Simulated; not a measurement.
# Sc4Si2Pt2Ga2Zr, r2SCAN: a self-consistent calculation at fixed positions

Program: an electronic-structure code (development build), plane waves with its own PAW datasets. The cell is a stack of two films. It was generated, and needn't be a real material.

## Input

Lengths are in Å, energies in eV and positions fractional. Keys for the starting density, mixing and convergence are left out.

```yaml
crystal:
  lattice:
    - [4.06847, -0.043006, -0.02568]
    - [0.043006, -4.091952, -0.012628]
    - [-0.078781, 0.038742, 12.579064]
  atoms:
    - { symbol: Sc, position: [0.11048, 0.111308, 0.493472] }
    - { symbol: Sc, position: [0.599325, 0.557278, 0.509498] }
    - { symbol: Si, position: [0.114393, 0.609118, 0.352852] }
    - { symbol: Si, position: [0.588011, 0.118234, 0.065533] }
    - { symbol: Sc, position: [0.036745, 0.567979, 0.120024] }
    - { symbol: Sc, position: [0.655369, 0.059696, 0.306211] }
    - { symbol: Pt, position: [0.471334, 0.045718, 0.675198] }
    - { symbol: Pt, position: [0.001493, 0.594933, 0.653593] }
    - { symbol: Ga, position: [0.98951, 0.097256, 0.921827] }
    - { symbol: Ga, position: [0.026578, 0.017908, 0.761553] }
    - { symbol: Zr, position: [0.486338, 0.592859, 0.851295] }
kpoints:
  mp_grid: { grid: [5, 5, 2], shift: [0.5, 0.5, 0.0] }
magnetization:
  spin_polarized: false
scf:
  occupations: { method: fermi_dirac }
  lower_state_search: "off"
hamiltonian:
  pseudopotentials: { kind: paw }
  xc: r2scan
basis:
  ecutwfc: 500
```

## Result

- Free energy: -46693.6292 eV per cell, -4244.8754 eV per atom (its zero depends on the PAW datasets)
- Energy extrapolated to zero smearing: -46693.5071 eV per cell
- Valence electrons: 126
- k-points at the start of the run: 26
- Spin: not polarised

Electrons near each atom are the smooth valence density's integral over a sphere (radii in Å: Sc 1.40, Si 1.40, Pt 1.40, Ga 1.40, Zr 1.40). The spheres may overlap, only waves up to 11 Å⁻¹ are summed, and the values aren't ionic charges.

| Atom | Electrons |
|---|---|
| Sc 1 | 9.80 |
| Sc 2 | 9.85 |
| Si 3 | 3.46 |
| Si 4 | 3.23 |
| Sc 5 | 9.35 |
| Sc 6 | 9.44 |
| Pt 7 | 17.43 |
| Pt 8 | 17.36 |
| Ga 9 | 12.50 |
| Ga 10 | 13.60 |
| Zr 11 | 9.83 |

Long-wave Fourier components of the smooth valence density, as its integral over the cell times exp(-iG·r), in electrons:

| h k l | d, Å | Re | Im |
|---|---|---|---|
| 0 0 1 | 12.578 | -14.9 | 36.3 |
| 0 0 2 | 6.289 | -9.54 | -9.67 |
| 0 0 3 | 4.193 | 6.92 | -0.66 |
| 0 1 0 | 4.091 | 13.0 | -1.06 |
| 1 0 0 | 4.068 | 16.0 | -0.28 |
| 0 1 -1 | 3.897 | 3.47 | -11.3 |
| 1 0 -1 | 3.884 | 0.74 | -6.13 |
| 0 1 1 | 3.884 | -1.63 | 7.66 |
| 1 0 1 | 3.856 | 16.3 | 5.90 |
| 0 1 -2 | 3.439 | -20.7 | -17.0 |
| 1 0 -2 | 3.435 | 7.08 | 4.10 |
| 0 1 2 | 3.420 | -3.89 | 8.11 |
| 1 0 2 | 3.396 | -1.95 | -5.14 |
| 0 0 4 | 3.144 | -5.67 | 11.0 |

This state isn't known to be the ground state.
